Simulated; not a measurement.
# O8Ca2Ge2Li4, r2SCAN: a self-consistent calculation at fixed positions

Program: an electronic-structure code (development build), plane waves with its own PAW datasets. The cell is a slab in vacuum. It was generated, and needn't be a real material.

## Input

Lengths are in Å, energies in eV and positions fractional. Keys for the starting density, mixing and convergence are left out.

```yaml
crystal:
  lattice:
    - [5.008231, 0.0, 0.0]
    - [-2.230435, -4.453717, 0.0]
    - [0.0, 0.0, 24.87893782]
  atoms:
    - { symbol: O, position: [0.283772, 0.1055, 0.43886711] }
    - { symbol: O, position: [0.676208, 0.738708, 0.60441999] }
    - { symbol: O, position: [0.708751, 0.691695, 0.48947434] }
    - { symbol: O, position: [0.086751, 0.313467, 0.65834554] }
    - { symbol: O, position: [0.728056, 0.845278, 0.3730823] }
    - { symbol: O, position: [0.135963, 0.503593, 0.5389227] }
    - { symbol: O, position: [0.069337, 0.523198, 0.38988471] }
    - { symbol: O, position: [0.453479, 0.146901, 0.55759706] }
    - { symbol: Ca, position: [0.814292, 0.207701, 0.46486227] }
    - { symbol: Ca, position: [0.208082, 0.829548, 0.62818295] }
    - { symbol: Ge, position: [0.10583, 0.872631, 0.38120574] }
    - { symbol: Ge, position: [0.501967, 0.523773, 0.54844203] }
    - { symbol: Li, position: [0.774131, 0.223114, 0.34165446] }
    - { symbol: Li, position: [0.153046, 0.856726, 0.50710902] }
    - { symbol: Li, position: [0.454445, 0.536583, 0.42171321] }
    - { symbol: Li, position: [0.83365, 0.153084, 0.58502715] }
kpoints:
  mp_grid: { grid: [4, 4, 1], shift: [0.5, 0.5, 0.0] }
magnetization:
  spin_polarized: false
scf:
  occupations: { method: gaussian, width: 0.1401 }
  lower_state_search: "off"
hamiltonian:
  pseudopotentials: { kind: paw }
  xc: r2scan
efield:
  axis: 3
  dipole_correction: true
basis:
  ecutwfc: 500
```

## Result

- Free energy: -17628.7159 eV per cell, -1101.7947 eV per atom (its zero depends on the PAW datasets)
- Energy extrapolated to zero smearing: -17628.6497 eV per cell
- Valence electrons: 108
- k-points at the start of the run: 8
- Spin: not polarised

Electrons near each atom are the smooth valence density's integral over a sphere (radii in Å: O 0.95, Ca 1.40, Ge 1.40, Li 1.40). The spheres may overlap, only waves up to 11 Å⁻¹ are summed, and the values aren't ionic charges.

| Atom | Electrons |
|---|---|
| O 1 | 5.71 |
| O 2 | 5.75 |
| O 3 | 5.77 |
| O 4 | 5.38 |
| O 5 | 5.67 |
| O 6 | 5.76 |
| O 7 | 5.82 |
| O 8 | 5.77 |
| Ca 9 | 8.41 |
| Ca 10 | 8.36 |
| Ge 11 | 14.28 |
| Ge 12 | 14.82 |
| Li 13 | 2.96 |
| Li 14 | 3.62 |
| Li 15 | 3.48 |
| Li 16 | 3.43 |

Long-wave Fourier components of the smooth valence density, as its integral over the cell times exp(-iG·r), in electrons:

| h k l | d, Å | Re | Im |
|---|---|---|---|
| 0 0 1 | 24.879 | -89.4 | -0.99 |
| 0 0 2 | 12.440 | 45.0 | 1.38 |
| 0 0 3 | 8.293 | -0.43 | 0.16 |
| 0 0 4 | 6.220 | -22.9 | -4.75 |
| 0 0 5 | 4.976 | 20.8 | 11.4 |
| 1 0 0 | 4.478 | 5.18 | -6.14 |
| 0 1 0 | 4.454 | -1.72 | 10.7 |
| 1 0 1 | 4.407 | 3.44 | -4.23 |
| 1 0 -1 | 4.407 | -4.26 | 11.5 |
| 0 1 1 | 4.384 | 7.03 | -15.6 |
| 0 1 -1 | 4.384 | -0.11 | -0.23 |
| 1 -1 0 | 4.249 | 6.80 | -2.22 |
| 1 0 2 | 4.213 | -13.3 | 16.9 |
| 1 0 -2 | 4.213 | -6.51 | -12.6 |

This state isn't known to be the ground state.
